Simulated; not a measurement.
# Si2Ba2Zn2, a composed functional: a self-consistent calculation at fixed positions

Program: an electronic-structure code (development build), plane waves with its own PAW datasets. The cell is a known structure type with other elements put in, at an estimated volume. It was generated, and needn't be a real material.

## Input

Lengths are in Å, energies in eV and positions fractional. Keys for the starting density, mixing and convergence are left out.

```yaml
crystal:
  lattice:
    - [4.39019, 0.0, 0.0]
    - [-2.195095, 3.802021, 0.0]
    - [0.0, 0.0, 9.510272]
  atoms:
    - { symbol: Si, position: [0.3333, 0.6667, 0.25] }
    - { symbol: Si, position: [0.6666, 0.3333, 0.75] }
    - { symbol: Ba, position: [0.0, 0.0, 0.0] }
    - { symbol: Ba, position: [0.0, 0.0, 0.5] }
    - { symbol: Zn, position: [0.3333, 0.6667, 0.75] }
    - { symbol: Zn, position: [0.6666, 0.3333, 0.25] }
kpoints:
  mp_grid: { grid: [3, 3, 1], shift: [0, 0, 0] }
magnetization:
  spin_polarized: false
scf:
  occupations: { method: gaussian, width: 0.0908 }
hamiltonian:
  pseudopotentials: { kind: paw }
  xc:
    exchange: pbe
    correlation: pbe
    exx: { coeff: 0.41, omega: 0.232 }
basis:
  ecutwfc: 420
```

## Result

The hybrid ran on the mesh above. Its free energy and density were then corrected to a 5×5×2 mesh, by adding the change that a PBE run showed between the two meshes.

- Free energy: -19828.5016 eV per cell, -3304.7503 eV per atom (its zero depends on the PAW datasets)
- Valence electrons: 52
- k-points at the start of the run: 4
- Spin: not polarised

Electrons near each atom are the smooth valence density's integral over a sphere (radii in Å: Si 1.40, Ba 1.40, Zn 1.40). The spheres may overlap, only waves up to 11 Å⁻¹ are summed, and the values aren't ionic charges.

| Atom | Electrons |
|---|---|
| Si 1 | 3.32 |
| Si 2 | 3.32 |
| Ba 3 | 7.37 |
| Ba 4 | 7.37 |
| Zn 5 | 11.31 |
| Zn 6 | 11.31 |

Long-wave Fourier components of the smooth valence density, as its integral over the cell times exp(-iG·r), in electrons:

| h k l | d, Å | Re | Im |
|---|---|---|---|
| 0 0 2 | 4.755 | -13.4 | 0.00 |
| 0 1 0 | 3.802 | -1.66 | 0.00 |
| 1 0 0 | 3.802 | -1.67 | 0.00 |
| 1 -1 0 | 3.802 | -1.67 | 0.00 |
| 0 1 1 | 3.530 | -12.9 | 0.00 |
| 0 1 -1 | 3.530 | 12.9 | 0.00 |
| 1 0 1 | 3.530 | 12.9 | 0.00 |
| 1 0 -1 | 3.530 | -12.9 | 0.00 |
| 1 -1 1 | 3.530 | -12.9 | 0.00 |
| 1 -1 -1 | 3.530 | 12.9 | 0.00 |
| 0 1 2 | 2.970 | 16.2 | 0.00 |
| 0 1 -2 | 2.970 | 16.2 | 0.00 |
| 1 0 2 | 2.970 | 16.2 | 0.00 |
| 1 0 -2 | 2.970 | 16.2 | 0.00 |

This state isn't known to be the ground state.
